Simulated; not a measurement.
# NaCl, a composed functional: a self-consistent calculation at fixed positions

Program: an electronic-structure code (development build), plane waves with its own PAW datasets. The cell is a known structure type with other elements put in, then strained and with its atoms displaced. It was generated, and needn't be a real material.

## Input

Lengths are in Å, energies in eV and positions fractional. Keys for the starting density, mixing and convergence are left out.

```yaml
crystal:
  lattice:
    - [-0.017848, 2.724732, 2.835712]
    - [2.888828, -0.071295, 2.88916]
    - [2.972157, 2.861509, -0.154624]
  atoms:
    - { symbol: Na, position: [0.983845, 0.995606, 0.006677] }
    - { symbol: Cl, position: [0.521756, 0.486196, 0.50396] }
kpoints:
  mp_grid: { grid: [6, 5, 5], shift: [0.5, 0.5, 0.5] }
magnetization:
  spin_polarized: false
scf:
  occupations: { method: fermi_dirac, width: 0.0836 }
  lower_state_search: "off"
hamiltonian:
  pseudopotentials: { kind: paw }
  xc: { exchange: pbe, correlation: pbe }
basis:
  ecutwfc: 420
```

## Result

- Free energy: -2569.5198 eV per cell, -1284.7599 eV per atom (its zero depends on the PAW datasets)
- Energy extrapolated to zero smearing: -2569.5198 eV per cell
- Valence electrons: 16
- k-points at the start of the run: 75
- Spin: not polarised

Electrons near each atom are the smooth valence density's integral over a sphere (radii in Å: Na 1.40, Cl 1.28). The spheres may overlap, only waves up to 11 Å⁻¹ are summed, and the values aren't ionic charges.

| Atom | Electrons |
|---|---|
| Na 1 | 8.20 |
| Cl 2 | 6.23 |

Long-wave Fourier components of the smooth valence density, as its integral over the cell times exp(-iG·r), in electrons:

| h k l | d, Å | Re | Im |
|---|---|---|---|
| 0 0 1 | 3.494 | 2.69 | -0.19 |
| 0 1 0 | 3.366 | 2.82 | -0.17 |
| 1 0 0 | 3.278 | 2.88 | 1.25 |
| 1 1 1 | 3.255 | 2.88 | 0.90 |
| 0 1 1 | 2.938 | 10.0 | 0.12 |
| 1 1 0 | 2.933 | 9.97 | 0.68 |
| 1 0 1 | 2.823 | 9.65 | -0.13 |
| 1 0 -1 | 2.111 | 7.11 | 0.61 |
| 0 1 -1 | 2.111 | 7.15 | 0.57 |
| 1 1 2 | 2.057 | 6.93 | 0.10 |
| 1 2 1 | 2.042 | 6.85 | 0.64 |
| 1 -1 0 | 2.014 | 6.71 | 0.09 |
| 2 1 1 | 1.965 | 6.41 | 0.72 |
| 1 1 -1 | 1.820 | 3.96 | 0.86 |

This state isn't known to be the ground state.
